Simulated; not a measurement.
# Te4Zr4, PBE: a self-consistent calculation at fixed positions

Program: an electronic-structure code (development build), plane waves with its own PAW datasets. The cell is strained, with displaced atoms. It was generated, and needn't be a real material.

## Input

Lengths are in Å, energies in eV and positions fractional. Keys for the starting density, mixing and convergence are left out.

```yaml
crystal:
  lattice:
    - [7.543882, 0.003341, -0.071313]
    - [0.001705, 3.73922, 0.09747]
    - [-0.06699, 0.179406, 7.057996]
  atoms:
    - { symbol: Te, position: [0.724427, 0.205818, 0.364548] }
    - { symbol: Te, position: [0.764589, 0.75452, 0.933037] }
    - { symbol: Te, position: [0.226328, 0.23486, 0.064957] }
    - { symbol: Te, position: [0.290952, 0.738214, 0.545718] }
    - { symbol: Zr, position: [0.02936, 0.260917, 0.718554] }
    - { symbol: Zr, position: [0.4688, 0.704132, 0.190761] }
    - { symbol: Zr, position: [0.524968, 0.158873, 0.844594] }
    - { symbol: Zr, position: [0.055467, 0.765787, 0.263967] }
kpoints:
  mp_grid: { grid: [3, 5, 3], shift: [0.5, 0.0, 0.0] }
magnetization:
  spin_polarized: false
scf:
  occupations: { method: fermi_dirac }
  lower_state_search: "off"
hamiltonian:
  pseudopotentials: { kind: paw }
  xc: pbe
basis:
  ecutwfc: 420
```

## Result

- Free energy: -44658.1168 eV per cell, -5582.2646 eV per atom (its zero depends on the PAW datasets)
- Energy extrapolated to zero smearing: -44658.0303 eV per cell
- Valence electrons: 112
- k-points at the start of the run: 23
- Spin: not polarised

Electrons near each atom are the smooth valence density's integral over a sphere (radii in Å: Te 1.40, Zr 1.40). The spheres may overlap, only waves up to 11 Å⁻¹ are summed, and the values aren't ionic charges.

| Atom | Electrons |
|---|---|
| Te 1 | 14.16 |
| Te 2 | 14.44 |
| Te 3 | 14.58 |
| Te 4 | 14.30 |
| Zr 5 | 9.92 |
| Zr 6 | 10.31 |
| Zr 7 | 10.30 |
| Zr 8 | 10.23 |

Long-wave Fourier components of the smooth valence density, as the integral over the cell of the density times exp(-iG·r), in electrons:

| h k l | d, Å | Re | Im |
|---|---|---|---|
| 1 0 0 | 7.543 | -3.10 | -5.53 |
| 0 0 1 | 7.050 | 9.64 | -7.83 |
| 1 0 -1 | 5.200 | -2.09 | 2.89 |
| 1 0 1 | 5.102 | -5.03 | 5.79 |
| 2 0 0 | 3.771 | -15.5 | -6.30 |
| 0 1 0 | 3.736 | 5.77 | 1.44 |
| 0 0 2 | 3.525 | 1.03 | 5.29 |
| 0 1 1 | 3.373 | 6.65 | -2.38 |
| 2 0 -1 | 3.352 | 4.73 | -8.12 |
| 1 1 0 | 3.350 | 0.91 | 0.98 |
| 1 -1 0 | 3.345 | -4.16 | 6.34 |
| 2 0 1 | 3.300 | -2.62 | 1.91 |
| 0 1 -1 | 3.233 | -3.29 | -4.31 |
| 1 0 -2 | 3.217 | 26.2 | -2.05 |

This state isn't known to be the ground state.
